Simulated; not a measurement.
# Eu4Ge4Mn3, PBEsol: a self-consistent calculation at fixed positions

Program: an electronic-structure code (development build), plane waves with its own PAW datasets. The cell is a crystal's, with a point defect. It was generated, and needn't be a real material.

## Input

Lengths are in Å, energies in eV and positions fractional. Keys for the starting density, mixing and convergence are left out.

```yaml
crystal:
  lattice:
    - [7.956842, -0.019571, -0.050437]
    - [-0.011571, 4.528262, 0.012694]
    - [-0.05563, 0.023681, 8.622952]
  atoms:
    - { symbol: Eu, position: [0.011885, 0.223047, 0.695231] }
    - { symbol: Eu, position: [0.476185, 0.679512, 0.191096] }
    - { symbol: Eu, position: [0.5521, 0.253425, 0.80117] }
    - { symbol: Eu, position: [0.014977, 0.780288, 0.328739] }
    - { symbol: Ge, position: [0.252381, 0.290929, 0.417704] }
    - { symbol: Ge, position: [0.239105, 0.762857, 0.866494] }
    - { symbol: Ge, position: [0.771367, 0.210332, 0.059506] }
    - { symbol: Ge, position: [0.733392, 0.725139, 0.597455] }
    - { symbol: Mn, position: [0.154813, 0.276857, 0.063947] }
    - { symbol: Mn, position: [0.621803, 0.232009, 0.445166] }
    - { symbol: Mn, position: [0.841045, 0.712647, 0.899658] }
kpoints:
  mp_grid: { grid: [3, 4, 2], shift: [0.5, 0.5, 0.5] }
magnetization:
  spin_polarized: false
scf:
  occupations: { method: fermi_dirac }
  lower_state_search: "off"
hamiltonian:
  pseudopotentials: { kind: paw }
  xc: pbesol
basis:
  ecutwfc: 420
```

## Result

- Free energy: -63247.1927 eV per cell, -5749.7448 eV per atom (its zero depends on the PAW datasets)
- Energy extrapolated to zero smearing: -63245.2410 eV per cell
- Valence electrons: 169
- k-points at the start of the run: 12
- Spin: not polarised

Electrons near each atom are the smooth valence density's integral over a sphere (radii in Å: Eu 1.40, Ge 1.40, Mn 1.40). The spheres may overlap, only waves up to 11 Å⁻¹ are summed, and the values aren't ionic charges.

| Atom | Electrons |
|---|---|
| Eu 1 | 14.69 |
| Eu 2 | 14.62 |
| Eu 3 | 14.70 |
| Eu 4 | 14.66 |
| Ge 5 | 12.73 |
| Ge 6 | 12.63 |
| Ge 7 | 12.73 |
| Ge 8 | 12.78 |
| Mn 9 | 13.91 |
| Mn 10 | 13.97 |
| Mn 11 | 14.09 |

Long-wave Fourier components of the smooth valence density, as its integral over the cell times exp(-iG·r), in electrons:

| h k l | d, Å | Re | Im |
|---|---|---|---|
| 0 0 1 | 8.622 | 7.95 | 5.36 |
| 1 0 0 | 7.956 | 7.38 | 9.89 |
| 1 0 -1 | 5.885 | 18.6 | -9.49 |
| 1 0 1 | 5.810 | -9.28 | 0.92 |
| 0 1 0 | 4.528 | -5.83 | -13.4 |
| 0 0 2 | 4.311 | 3.49 | 15.0 |
| 0 1 1 | 4.018 | 1.04 | 9.25 |
| 0 1 -1 | 4.000 | -5.02 | 2.82 |
| 2 0 0 | 3.978 | -8.73 | -20.5 |
| 1 -1 0 | 3.944 | 12.1 | -3.60 |
| 1 1 0 | 3.927 | 0.92 | 10.6 |
| 1 0 -2 | 3.811 | -10.8 | 9.20 |
| 1 0 2 | 3.770 | 15.4 | 9.30 |
| 2 0 -1 | 3.630 | -7.85 | 20.1 |

This state isn't known to be the ground state.
